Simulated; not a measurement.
# Sb2Fe3NdNa6O12, r2SCAN: a self-consistent calculation at fixed positions

Program: an electronic-structure code (development build), plane waves with its own PAW datasets. The cell is a crystal's, with a point defect. It was generated, and needn't be a real material.

## Input

Lengths are in Å, energies in eV and positions fractional. Keys for the starting density, mixing and convergence are left out.

```yaml
crystal:
  lattice:
    - [8.543569, 4.959096, 0.073126]
    - [2.802702, -4.880819, 0.007958]
    - [1.855929, -0.001266, -5.646873]
  atoms:
    - { symbol: Sb, position: [0.99648, 0.002677, 0.995742], spin: 0.0 }
    - { symbol: Sb, position: [0.503371, 0.500996, 0.993474], spin: 0.0 }
    - { symbol: Fe, position: [0.334088, 0.990812, 0.000462], spin: 4.0 }
    - { symbol: Nd, position: [0.833134, 0.489225, 0.007442], spin: 3.0 }
    - { symbol: Fe, position: [0.166872, 0.508876, 0.003045], spin: 4.0 }
    - { symbol: Fe, position: [0.664783, 0.004912, 0.996815], spin: 4.0 }
    - { symbol: Na, position: [0.250701, 0.247473, 0.495913], spin: 0.0 }
    - { symbol: Na, position: [0.746573, 0.747722, 0.500589], spin: 0.0 }
    - { symbol: Na, position: [0.41318, 0.751676, 0.495588], spin: 0.0 }
    - { symbol: Na, position: [0.9085, 0.243725, 0.500422], spin: 0.0 }
    - { symbol: Na, position: [0.082701, 0.74634, 0.498715], spin: 0.0 }
    - { symbol: Na, position: [0.588604, 0.243994, 0.492739], spin: 0.0 }
    - { symbol: O, position: [0.311334, 0.617833, 0.207445], spin: 0.0 }
    - { symbol: O, position: [0.806417, 0.125459, 0.203347], spin: 0.0 }
    - { symbol: O, position: [0.033857, 0.34296, 0.793535], spin: 0.0 }
    - { symbol: O, position: [0.536535, 0.843342, 0.785039], spin: 0.0 }
    - { symbol: O, position: [0.197572, 0.878597, 0.784778], spin: 0.0 }
    - { symbol: O, position: [0.689902, 0.372104, 0.789619], spin: 0.0 }
    - { symbol: O, position: [0.467979, 0.160522, 0.212034], spin: 0.0 }
    - { symbol: O, position: [0.962045, 0.647927, 0.214865], spin: 0.0 }
    - { symbol: O, position: [0.374128, 0.372579, 0.804334], spin: 0.0 }
    - { symbol: O, position: [0.876931, 0.870155, 0.803351], spin: 0.0 }
    - { symbol: O, position: [0.128989, 0.136143, 0.189715], spin: 0.0 }
    - { symbol: O, position: [0.622589, 0.626202, 0.204024], spin: 0.0 }
kpoints:
  mp_grid: { grid: [2, 3, 3], shift: [0.5, 0.0, 0.0] }
magnetization:
  spin_polarized: true
scf:
  occupations: { method: gaussian, width: 0.0694 }
hamiltonian:
  pseudopotentials: { kind: paw }
  xc: r2scan
basis:
  ecutwfc: 500
```

## Result

- Free energy: -49565.7460 eV per cell, -2065.2394 eV per atom (its zero depends on the PAW datasets)
- Energy extrapolated to zero smearing: -49565.7401 eV per cell
- Valence electrons: 218
- k-points at the start of the run: 9
- Spin: collinear

Electrons near each atom are the smooth valence density's integral over a sphere (radii in Å: Sb 1.40, Fe 1.40, Nd 1.40, Na 1.40, O 0.95). The spheres may overlap, only waves up to 11 Å⁻¹ are summed, and the values aren't ionic charges. The spin moments are the program's own, from other spheres that don't overlap.

| Atom | Electrons | Spin moment, μB |
|---|---|---|
| Sb 1 | 13.31 | -0.07 |
| Sb 2 | 13.30 | -0.02 |
| Fe 3 | 14.99 | 3.56 |
| Nd 4 | 11.91 | 2.82 |
| Fe 5 | 15.05 | 3.50 |
| Fe 6 | 15.09 | 3.41 |
| Na 7 | 8.31 | 0.00 |
| Na 8 | 8.33 | 0.00 |
| Na 9 | 8.32 | 0.00 |
| Na 10 | 8.32 | 0.00 |
| Na 11 | 8.30 | 0.00 |
| Na 12 | 8.34 | 0.00 |
| O 13 | 5.64 | 0.09 |
| O 14 | 5.74 | -0.01 |
| O 15 | 5.71 | -0.02 |
| O 16 | 5.65 | 0.07 |
| O 17 | 5.62 | 0.05 |
| O 18 | 5.71 | 0.02 |
| O 19 | 5.64 | 0.07 |
| O 20 | 5.69 | -0.03 |
| O 21 | 5.64 | 0.08 |
| O 22 | 5.72 | -0.01 |
| O 23 | 5.63 | 0.04 |
| O 24 | 5.70 | 0.02 |

Long-wave Fourier components of the smooth valence density, as its integral over the cell times exp(-iG·r), in electrons:

| h k l | d, Å | Re | Im |
|---|---|---|---|
| 1 0 0 | 9.521 | -2.29 | -1.24 |
| 0 0 1 | 5.660 | 48.6 | -0.46 |
| 1 0 1 | 5.560 | -1.31 | -2.95 |
| 0 1 0 | 5.555 | 3.22 | -0.48 |
| 1 -1 0 | 4.900 | -0.40 | 3.89 |
| 2 0 0 | 4.760 | 0.00 | -2.94 |
| 1 1 0 | 4.702 | 3.48 | 2.89 |
| 1 0 -1 | 4.379 | -1.52 | -3.40 |
| 0 1 1 | 4.329 | 2.72 | 1.06 |
| 2 0 1 | 4.243 | 2.21 | -2.53 |
| 1 1 1 | 4.215 | 2.68 | 4.29 |
| 1 -1 -1 | 3.714 | -0.88 | 3.67 |
| 2 -1 0 | 3.702 | -1.99 | 3.58 |
| 1 -1 1 | 3.696 | -1.62 | 5.40 |

A later search on this cell and these settings reached a state 1.3 meV per atom lower, so the state above isn't the ground state. An open f shell has many self-consistent states, and a run often ends in a higher one.
